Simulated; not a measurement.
# Dy2Cd4, PBE: a self-consistent calculation at fixed positions

Program: an electronic-structure code (development build), plane waves with its own PAW datasets. The cell is a known structure type with other elements put in, then strained and with its atoms displaced. It was generated, and needn't be a real material.

## Input

Lengths are in Å, energies in eV and positions fractional. Keys for the starting density, mixing and convergence are left out.

```yaml
crystal:
  lattice:
    - [0.041497, 4.403668, 4.545379]
    - [4.627364, -0.065116, 4.651992]
    - [4.522714, 4.405631, 0.039533]
  atoms:
    - { symbol: Dy, position: [0.006925, 0.986189, 0.008447] }
    - { symbol: Dy, position: [0.264519, 0.250107, 0.234766] }
    - { symbol: Cd, position: [0.627276, 0.639789, 0.614067] }
    - { symbol: Cd, position: [0.131367, 0.621512, 0.622118] }
    - { symbol: Cd, position: [0.622905, 0.63185, 0.119217] }
    - { symbol: Cd, position: [0.622735, 0.135165, 0.622662] }
kpoints:
  mp_grid: { grid: [4, 4, 4], shift: [0.5, 0.0, 0.0] }
magnetization:
  spin_polarized: false
scf:
  occupations: { method: fermi_dirac }
  lower_state_search: "off"
hamiltonian:
  pseudopotentials: { kind: paw }
  xc: pbe
basis:
  ecutwfc: 420
```

## Result

- Free energy: -54222.9041 eV per cell, -9037.1507 eV per atom (its zero depends on the PAW datasets)
- Energy extrapolated to zero smearing: -54222.0587 eV per cell
- Valence electrons: 120
- k-points at the start of the run: 32
- Spin: not polarised

Electrons near each atom are the smooth valence density's integral over a sphere (radii in Å: Dy 1.40, Cd 1.40). The spheres may overlap, only waves up to 11 Å⁻¹ are summed, and the values aren't ionic charges.

| Atom | Electrons |
|---|---|
| Dy 1 | 17.75 |
| Dy 2 | 17.75 |
| Cd 3 | 18.65 |
| Cd 4 | 18.65 |
| Cd 5 | 18.65 |
| Cd 6 | 18.65 |

Long-wave Fourier components of the smooth valence density, as its integral over the cell times exp(-iG·r), in electrons:

| h k l | d, Å | Re | Im |
|---|---|---|---|
| 0 1 0 | 5.327 | -7.30 | 9.92 |
| 1 1 1 | 5.225 | -7.81 | -8.15 |
| 0 0 1 | 5.168 | -7.06 | 6.22 |
| 1 0 0 | 5.165 | -10.0 | 6.53 |
| 1 1 0 | 4.577 | -1.10 | 2.24 |
| 0 1 1 | 4.552 | 1.25 | -0.98 |
| 1 0 1 | 4.436 | 0.84 | -1.58 |
| 1 2 1 | 3.280 | 26.9 | 4.15 |
| 0 1 -1 | 3.209 | 26.1 | 0.59 |
| 1 -1 0 | 3.199 | 26.2 | -1.25 |
| 1 0 -1 | 3.177 | 26.0 | -2.36 |
| 2 1 1 | 3.163 | 26.1 | -0.57 |
| 1 1 2 | 3.156 | 26.1 | -0.57 |
| 1 2 0 | 2.790 | 34.4 | 27.9 |

This state isn't known to be the ground state.
